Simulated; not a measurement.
# GdCuGa3, PBE: a self-consistent calculation at fixed positions

Program: an electronic-structure code (development build), plane waves with its own PAW datasets. The cell matches entry 4344617 of the Crystallography Open Database, at 1.033 times its volume per atom.

## Input

Lengths are in Å, energies in eV and positions fractional. Keys for the starting density, mixing and convergence are left out.

```yaml
crystal:
  lattice:
    - [-2.08201226, 2.08201226, 5.32391614]
    - [2.08201226, -2.08201226, 5.32391614]
    - [2.08201226, 2.08201226, -5.32391614]
  atoms:
    - { symbol: Gd, position: [0.11609, 0.11609, 0.0], spin: -4.0 }
    - { symbol: Cu, position: [0.5141, 0.5141, 0.0], spin: -3.8 }
    - { symbol: Ga, position: [0.86627, 0.36627, 0.5] }
    - { symbol: Ga, position: [0.36627, 0.86627, 0.5] }
    - { symbol: Ga, position: [0.7359, 0.7359, 0.0] }
kpoints:
  mp_grid: { grid: [5, 5, 6], shift: [0.0, 0.0, 0.0] }
magnetization:
  spin_polarized: true
scf:
  occupations: { method: tetrahedron }
  lower_state_search: "off"
hamiltonian:
  pseudopotentials: { kind: paw }
  xc: pbe
basis:
  ecutwfc: 420
```

## Result

- Free energy: -27308.6516 eV per cell, -5461.7303 eV per atom (its zero depends on the PAW datasets)
- Valence electrons: 76
- Spin: collinear
- Total spin moment of the cell: about -7.0 μB

Electrons near each atom are the smooth valence density's integral over a sphere (radii in Å: Gd 1.40, Cu 1.40, Ga 1.40). The spheres may overlap, only waves up to 11 Å⁻¹ are summed, and the values aren't ionic charges. The spin moments are the program's own, from other spheres that don't overlap.

| Atom | Electrons | Spin moment, μB |
|---|---|---|
| Gd 1 | 15.68 | -6.96 |
| Cu 2 | 18.73 | -0.01 |
| Ga 3 | 12.22 | 0.01 |
| Ga 4 | 12.22 | 0.01 |
| Ga 5 | 12.43 | 0.01 |

Long-wave Fourier components of the smooth valence density, as its integral over the cell times exp(-iG·r), in electrons:

| h k l | d, Å | Re | Im |
|---|---|---|---|
| 1 1 -1 | 5.324 | 5.03 | 2.95 |
| 0 1 0 | 3.878 | -7.61 | 3.34 |
| 0 1 -1 | 3.878 | -7.61 | 3.34 |
| 1 0 0 | 3.878 | -7.61 | 3.34 |
| 1 0 -1 | 3.878 | -7.61 | 3.34 |
| 0 0 1 | 2.944 | 15.6 | 0.00 |
| 1 -1 0 | 2.944 | 15.6 | 0.00 |
| 1 2 -2 | 2.701 | -16.5 | -12.3 |
| 1 2 -1 | 2.701 | -16.5 | -12.3 |
| 2 1 -2 | 2.701 | -16.5 | -12.3 |
| 2 1 -1 | 2.701 | -16.5 | -12.3 |
| 2 2 -2 | 2.662 | -4.73 | -7.58 |
| 0 2 -1 | 2.577 | 7.88 | -29.2 |
| 1 1 0 | 2.577 | 7.88 | -29.2 |

This state isn't known to be the ground state.
